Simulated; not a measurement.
# La3Mg3Tl3, PBEsol: a self-consistent calculation at fixed positions

Program: an electronic-structure code (development build), plane waves with its own PAW datasets. The cell is strained, with displaced atoms. It was generated, and needn't be a real material.

## Input

Lengths are in Å, energies in eV and positions fractional. Keys for the starting density, mixing and convergence are left out.

```yaml
crystal:
  lattice:
    - [7.950777, -0.003332, 0.005834]
    - [-3.978274, 6.871133, 0.002309]
    - [0.003568, 0.003691, 4.856733]
  atoms:
    - { symbol: La, position: [0.425628, 0.031051, 0.033786] }
    - { symbol: La, position: [0.597559, 0.585605, 0.002805] }
    - { symbol: La, position: [0.970027, 0.408065, 0.975154] }
    - { symbol: Mg, position: [0.745878, 0.99026, 0.493976] }
    - { symbol: Mg, position: [0.257612, 0.24895, 0.486305] }
    - { symbol: Mg, position: [0.965133, 0.737563, 0.501144] }
    - { symbol: Tl, position: [0.008106, 0.043123, 0.991032] }
    - { symbol: Tl, position: [0.717298, 0.365729, 0.516428] }
    - { symbol: Tl, position: [0.311245, 0.63822, 0.527514] }
kpoints:
  mp_grid: { grid: [3, 3, 4], shift: [0.5, 0.5, 0.0] }
magnetization:
  spin_polarized: false
scf:
  occupations: { method: fermi_dirac }
  lower_state_search: "off"
hamiltonian:
  pseudopotentials: { kind: paw }
  xc: pbesol
basis:
  ecutwfc: 420
```

## Result

- Free energy: -58109.4273 eV per cell, -6456.6030 eV per atom (its zero depends on the PAW datasets)
- Energy extrapolated to zero smearing: -58109.3459 eV per cell
- Valence electrons: 102
- k-points at the start of the run: 19
- Spin: not polarised

Electrons near each atom are the smooth valence density's integral over a sphere (radii in Å: La 1.40, Mg 1.40, Tl 1.40). The spheres may overlap, only waves up to 11 Å⁻¹ are summed, and the values aren't ionic charges.

| Atom | Electrons |
|---|---|
| La 1 | 8.12 |
| La 2 | 8.16 |
| La 3 | 8.25 |
| Mg 4 | 8.84 |
| Mg 5 | 8.86 |
| Mg 6 | 8.92 |
| Tl 7 | 11.42 |
| Tl 8 | 11.56 |
| Tl 9 | 11.38 |

Long-wave Fourier components of the smooth valence density, as its integral over the cell times exp(-iG·r), in electrons:

| h k l | d, Å | Re | Im |
|---|---|---|---|
| 1 -1 0 | 6.884 | 3.42 | 0.29 |
| 1 0 0 | 6.879 | 6.62 | 4.77 |
| 0 1 0 | 6.870 | -1.87 | -4.33 |
| 0 0 1 | 4.857 | -14.1 | 1.84 |
| 2 -1 0 | 3.975 | 12.1 | -6.40 |
| 1 0 1 | 3.971 | 2.18 | 1.09 |
| 1 -2 0 | 3.970 | 13.1 | 6.47 |
| 1 -1 1 | 3.969 | 3.19 | -1.56 |
| 0 1 1 | 3.969 | 7.72 | -7.58 |
| 1 -1 -1 | 3.967 | 6.23 | 1.34 |
| 1 1 0 | 3.967 | 6.31 | 0.31 |
| 1 0 -1 | 3.964 | 3.21 | -2.80 |
| 0 1 -1 | 3.963 | 9.25 | -0.93 |
| 2 -2 0 | 3.442 | 2.53 | 2.65 |

This state isn't known to be the ground state.
